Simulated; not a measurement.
# Na2As4Sn2Cs4, r2SCAN: a self-consistent calculation at fixed positions

Program: an electronic-structure code (development build), plane waves with its own PAW datasets. The cell is a known structure type with other elements put in, at an estimated volume, with no exact symmetry. It was generated, and needn't be a real material.

## Input

Lengths are in Å, energies in eV and positions fractional. Keys for the starting density, mixing and convergence are left out.

```yaml
crystal:
  lattice:
    - [-0.04427794, 0.02849018, 7.02221238]
    - [7.2000952, -0.01450095, -0.04419913]
    - [3.60581477, 8.20338924, -3.50109807]
  atoms:
    - { symbol: Na, position: [0.24743, 0.006803, 0.011882] }
    - { symbol: Na, position: [0.765408, 0.987323, 0.016979] }
    - { symbol: As, position: [0.603137, 0.619884, 0.20882] }
    - { symbol: As, position: [0.400783, 0.398273, 0.792593] }
    - { symbol: As, position: [0.899612, 0.815422, 0.801636] }
    - { symbol: As, position: [0.085378, 0.175901, 0.206902] }
    - { symbol: Sn, position: [0.76827, 0.501186, 0.01303] }
    - { symbol: Sn, position: [0.258382, 0.506388, 0.988625] }
    - { symbol: Cs, position: [0.810468, 0.419893, 0.644786] }
    - { symbol: Cs, position: [0.17665, 0.566677, 0.349331] }
    - { symbol: Cs, position: [0.680741, 0.058454, 0.352412] }
    - { symbol: Cs, position: [0.317779, 0.934776, 0.637347] }
kpoints:
  mp_grid: { grid: [3, 3, 3], shift: [0.5, 0.0, 0.5] }
magnetization:
  spin_polarized: false
scf:
  occupations: { method: fermi_dirac }
  lower_state_search: "off"
hamiltonian:
  pseudopotentials: { kind: paw }
  xc: r2scan
basis:
  ecutwfc: 500
```

## Result

- Free energy: -57262.3125 eV per cell, -4771.8594 eV per atom (its zero depends on the PAW datasets)
- Energy extrapolated to zero smearing: -57262.2394 eV per cell
- Valence electrons: 142
- k-points at the start of the run: 14
- Spin: not polarised

Electrons near each atom are the smooth valence density's integral over a sphere (radii in Å: Na 1.40, As 1.40, Sn 1.40, Cs 1.40). The spheres may overlap, only waves up to 11 Å⁻¹ are summed, and the values aren't ionic charges.

| Atom | Electrons |
|---|---|
| Na 1 | 8.23 |
| Na 2 | 8.25 |
| As 3 | 13.95 |
| As 4 | 13.96 |
| As 5 | 13.96 |
| As 6 | 13.98 |
| Sn 7 | 12.13 |
| Sn 8 | 12.13 |
| Cs 9 | 6.70 |
| Cs 10 | 6.70 |
| Cs 11 | 6.70 |
| Cs 12 | 6.70 |

Long-wave Fourier components of the smooth valence density, as its integral over the cell times exp(-iG·r), in electrons:

| h k l | d, Å | Re | Im |
|---|---|---|---|
| 0 0 1 | 8.225 | 39.8 | -2.42 |
| 0 1 0 | 6.605 | -17.1 | 2.16 |
| 0 1 1 | 6.586 | -16.6 | -1.11 |
| 1 0 0 | 6.476 | 2.35 | 1.45 |
| 1 0 -1 | 6.439 | -0.29 | 2.18 |
| 1 -1 -1 | 5.058 | -0.42 | 0.09 |
| 1 1 0 | 4.996 | 1.96 | -0.64 |
| 0 1 -1 | 4.370 | -2.47 | 4.48 |
| 0 1 2 | 4.354 | -2.58 | -2.76 |
| 1 0 1 | 4.338 | 5.29 | -0.89 |
| 1 -1 0 | 4.325 | 31.2 | 1.63 |
| 1 0 -2 | 4.305 | -1.88 | -1.39 |
| 1 -1 -2 | 4.293 | -26.5 | -3.90 |
| 1 1 1 | 4.275 | -31.6 | 1.90 |

This state isn't known to be the ground state.
